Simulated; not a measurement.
# H3LiEu, a composed functional: a self-consistent calculation at fixed positions

Program: an electronic-structure code (development build), plane waves with its own PAW datasets. The cell is strained, with displaced atoms. It was generated, and needn't be a real material.

## Input

Lengths are in Å, energies in eV and positions fractional. Keys for the starting density, mixing and convergence are left out.

```yaml
crystal:
  lattice:
    - [3.904295, 0.005116, 0.04705]
    - [0.005116, 3.777714, -0.057857]
    - [0.04705, -0.057857, 3.751767]
  atoms:
    - { symbol: H, position: [0.506958, 0.997946, 0.022408] }
    - { symbol: H, position: [0.020814, 0.5193, 0.996157] }
    - { symbol: H, position: [0.015217, 0.998872, 0.492259] }
    - { symbol: Li, position: [0.010211, 0.995606, 0.031113] }
    - { symbol: Eu, position: [0.519467, 0.504782, 0.49986], spin: 7.0 }
kpoints:
  mp_grid: { grid: [3, 3, 3], shift: [0, 0, 0] }
magnetization:
  spin_polarized: true
scf:
  occupations: { method: gaussian, width: 0.0438 }
hamiltonian:
  pseudopotentials: { kind: paw }
  xc: { preset: r2scan0, exx: 0.064 }
basis:
  ecutwfc: 500
```

## Result

The hybrid ran on the mesh above. Its free energy and density were then corrected to a 5×5×5 mesh, by adding the change that an r2SCAN run showed between the two meshes.

- Free energy: -9035.5173 eV per cell, -1807.1035 eV per atom (its zero depends on the PAW datasets)
- Valence electrons: 23
- k-points at the start of the run: 14
- Spin: collinear
- Total spin moment of the cell: about 7.0 μB

Electrons near each atom are the smooth valence density's integral over a sphere (radii in Å: H 0.66, Li 1.40, Eu 1.40). The spheres may overlap, only waves up to 11 Å⁻¹ are summed, and the values aren't ionic charges. The spin moments are the program's own, from other spheres that don't overlap.

| Atom | Electrons | Spin moment, μB |
|---|---|---|
| H 1 | 0.66 | -0.03 |
| H 2 | 0.66 | -0.03 |
| H 3 | 0.66 | -0.03 |
| Li 4 | 3.12 | 0.00 |
| Eu 5 | 14.80 | 6.79 |

Long-wave Fourier components of the smooth valence density, as its integral over the cell times exp(-iG·r), in electrons:

| h k l | d, Å | Re | Im |
|---|---|---|---|
| 1 0 0 | 3.903 | -8.65 | 1.14 |
| 0 1 0 | 3.776 | -8.54 | 0.54 |
| 0 0 1 | 3.750 | -8.57 | -0.58 |
| 1 0 1 | 2.738 | 9.96 | -1.46 |
| 1 1 0 | 2.719 | 9.92 | -1.28 |
| 1 -1 0 | 2.710 | 9.93 | -1.01 |
| 0 1 -1 | 2.703 | 9.90 | 0.38 |
| 1 0 -1 | 2.671 | 9.76 | -0.93 |
| 0 1 1 | 2.621 | 9.65 | -0.61 |
| 1 -1 1 | 2.238 | -7.40 | 0.34 |
| 1 1 -1 | 2.206 | -7.11 | 1.50 |
| 1 1 1 | 2.196 | -7.09 | 0.94 |
| 1 -1 -1 | 2.156 | -6.90 | 0.85 |
| 2 0 0 | 1.952 | 8.50 | -1.85 |

This state isn't known to be the ground state.
